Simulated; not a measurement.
# Pb2Pd2O4, r2SCAN: a self-consistent calculation at fixed positions

Program: an electronic-structure code (development build), plane waves with its own PAW datasets. The cell is a slab in vacuum. It was generated, and needn't be a real material.

## Input

Lengths are in Å, energies in eV and positions fractional. Keys for the starting density, mixing and convergence are left out.

```yaml
crystal:
  lattice:
    - [4.481246, 0.0, 0.0]
    - [2.121811, 5.16399, 0.0]
    - [0.0, 0.0, 12.956045]
  atoms:
    - { symbol: Pb, position: [0.961418, 0.237171, 0.337822] }
    - { symbol: Pb, position: [0.308215, 0.483351, 0.160729] }
    - { symbol: Pd, position: [0.04793, 0.094841, 0.069817] }
    - { symbol: Pd, position: [0.651119, 0.84796, 0.251291] }
    - { symbol: O, position: [0.666165, 0.378985, 0.014251] }
    - { symbol: O, position: [0.544956, 0.572164, 0.305288] }
    - { symbol: O, position: [0.417688, 0.819118, 0.124417] }
    - { symbol: O, position: [0.774419, 0.126658, 0.195458] }
kpoints:
  mp_grid: { grid: [4, 4, 1], shift: [0.0, 0.5, 0.0] }
magnetization:
  spin_polarized: false
scf:
  occupations: { method: fermi_dirac }
  lower_state_search: "off"
hamiltonian:
  pseudopotentials: { kind: paw }
  xc: r2scan
basis:
  ecutwfc: 500
```

## Result

- Free energy: -40079.3297 eV per cell, -5009.9162 eV per atom (its zero depends on the PAW datasets)
- Energy extrapolated to zero smearing: -40079.2703 eV per cell
- Valence electrons: 88
- k-points at the start of the run: 8
- Spin: not polarised

Electrons near each atom are the smooth valence density's integral over a sphere (radii in Å: Pb 1.40, Pd 1.40, O 0.95). The spheres may overlap, only waves up to 11 Å⁻¹ are summed, and the values aren't ionic charges.

| Atom | Electrons |
|---|---|
| Pb 1 | 12.01 |
| Pb 2 | 12.02 |
| Pd 3 | 17.50 |
| Pd 4 | 17.68 |
| O 5 | 5.48 |
| O 6 | 5.72 |
| O 7 | 5.69 |
| O 8 | 5.73 |

Long-wave Fourier components of the smooth valence density, as the integral over the cell of the density times exp(-iG·r), in electrons:

| h k l | d, Å | Re | Im |
|---|---|---|---|
| 0 0 1 | 12.956 | 26.0 | -63.5 |
| 0 0 2 | 6.478 | -19.5 | -18.8 |
| 0 1 0 | 5.164 | 8.52 | -8.33 |
| 0 1 1 | 4.797 | 6.07 | -11.1 |
| 0 1 -1 | 4.797 | 5.01 | 0.80 |
| 0 0 3 | 4.319 | 5.48 | -1.24 |
| 1 0 0 | 4.145 | -0.30 | 9.08 |
| 1 1 0 | 4.076 | 13.6 | -17.8 |
| 0 1 2 | 4.038 | 1.73 | -20.2 |
| 0 1 -2 | 4.038 | -1.52 | -7.68 |
| 1 0 1 | 3.948 | 10.1 | -0.82 |
| 1 0 -1 | 3.948 | -6.92 | -10.3 |
| 1 1 1 | 3.888 | 4.02 | -5.52 |
| 1 1 -1 | 3.888 | 21.3 | -0.44 |

This state isn't known to be the ground state.
